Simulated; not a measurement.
# Sr8Pb4, r2SCAN: a self-consistent calculation at fixed positions

Program: an electronic-structure code (development build), plane waves with its own PAW datasets. The cell is a slab in vacuum. It was generated, and needn't be a real material.

## Input

Lengths are in Å, energies in eV and positions fractional. Keys for the starting density, mixing and convergence are left out.

```yaml
crystal:
  lattice:
    - [9.818742, 0.0, 0.0]
    - [-0.381967, 8.501996, 0.0]
    - [0.0, 0.0, 16.664562]
  atoms:
    - { symbol: Sr, position: [0.10583, 0.843534, 0.258409] }
    - { symbol: Sr, position: [0.57033, 0.650622, 0.08003] }
    - { symbol: Sr, position: [0.411758, 0.338323, 0.230627] }
    - { symbol: Sr, position: [0.962332, 0.150465, 0.084293] }
    - { symbol: Sr, position: [0.711113, 0.933406, 0.226009] }
    - { symbol: Sr, position: [0.184051, 0.522648, 0.076067] }
    - { symbol: Sr, position: [0.83737, 0.494651, 0.245832] }
    - { symbol: Sr, position: [0.348274, 0.018636, 0.074327] }
    - { symbol: Pb, position: [0.107406, 0.231447, 0.244796] }
    - { symbol: Pb, position: [0.601895, 0.246599, 0.07777] }
    - { symbol: Pb, position: [0.422112, 0.706336, 0.247141] }
    - { symbol: Pb, position: [0.909541, 0.720902, 0.071169] }
kpoints:
  mp_grid: { grid: [2, 2, 1], shift: [0.0, 0.5, 0.0] }
magnetization:
  spin_polarized: false
scf:
  occupations: { method: fermi_dirac, width: 0.0204 }
  lower_state_search: "off"
hamiltonian:
  pseudopotentials: { kind: paw }
  xc: r2scan
basis:
  ecutwfc: 500
```

## Result

- Free energy: -76124.5829 eV per cell, -6343.7152 eV per atom (its zero depends on the PAW datasets)
- Energy extrapolated to zero smearing: -76124.5813 eV per cell
- Valence electrons: 136
- k-points at the start of the run: 2
- Spin: not polarised

Electrons near each atom are the smooth valence density's integral over a sphere (radii in Å: Sr 1.40, Pb 1.40). The spheres may overlap, only waves up to 11 Å⁻¹ are summed, and the values aren't ionic charges.

| Atom | Electrons |
|---|---|
| Sr 1 | 7.98 |
| Sr 2 | 8.03 |
| Sr 3 | 8.05 |
| Sr 4 | 8.00 |
| Sr 5 | 7.97 |
| Sr 6 | 7.98 |
| Sr 7 | 7.95 |
| Sr 8 | 7.99 |
| Pb 9 | 12.15 |
| Pb 10 | 12.10 |
| Pb 11 | 12.14 |
| Pb 12 | 12.07 |

Long-wave Fourier components of the smooth valence density, as its integral over the cell times exp(-iG·r), in electrons:

| h k l | d, Å | Re | Im |
|---|---|---|---|
| 0 0 1 | 16.665 | 61.6 | -96.6 |
| 1 0 0 | 9.809 | 0.08 | -2.94 |
| 0 1 0 | 8.502 | -4.55 | 2.65 |
| 1 0 1 | 8.453 | -7.59 | 5.70 |
| 1 0 -1 | 8.453 | 4.38 | 6.18 |
| 0 0 2 | 8.332 | -25.8 | -55.9 |
| 0 1 1 | 7.573 | 0.33 | 2.74 |
| 0 1 -1 | 7.573 | -3.69 | -3.95 |
| 1 -1 0 | 6.572 | 8.78 | 0.34 |
| 1 0 2 | 6.350 | 5.22 | 14.1 |
| 1 0 -2 | 6.350 | -6.69 | 8.31 |
| 1 1 0 | 6.286 | -0.50 | -1.67 |
| 1 -1 1 | 6.114 | 6.79 | -17.3 |
| 1 -1 -1 | 6.114 | -6.31 | 1.01 |

This state isn't known to be the ground state.
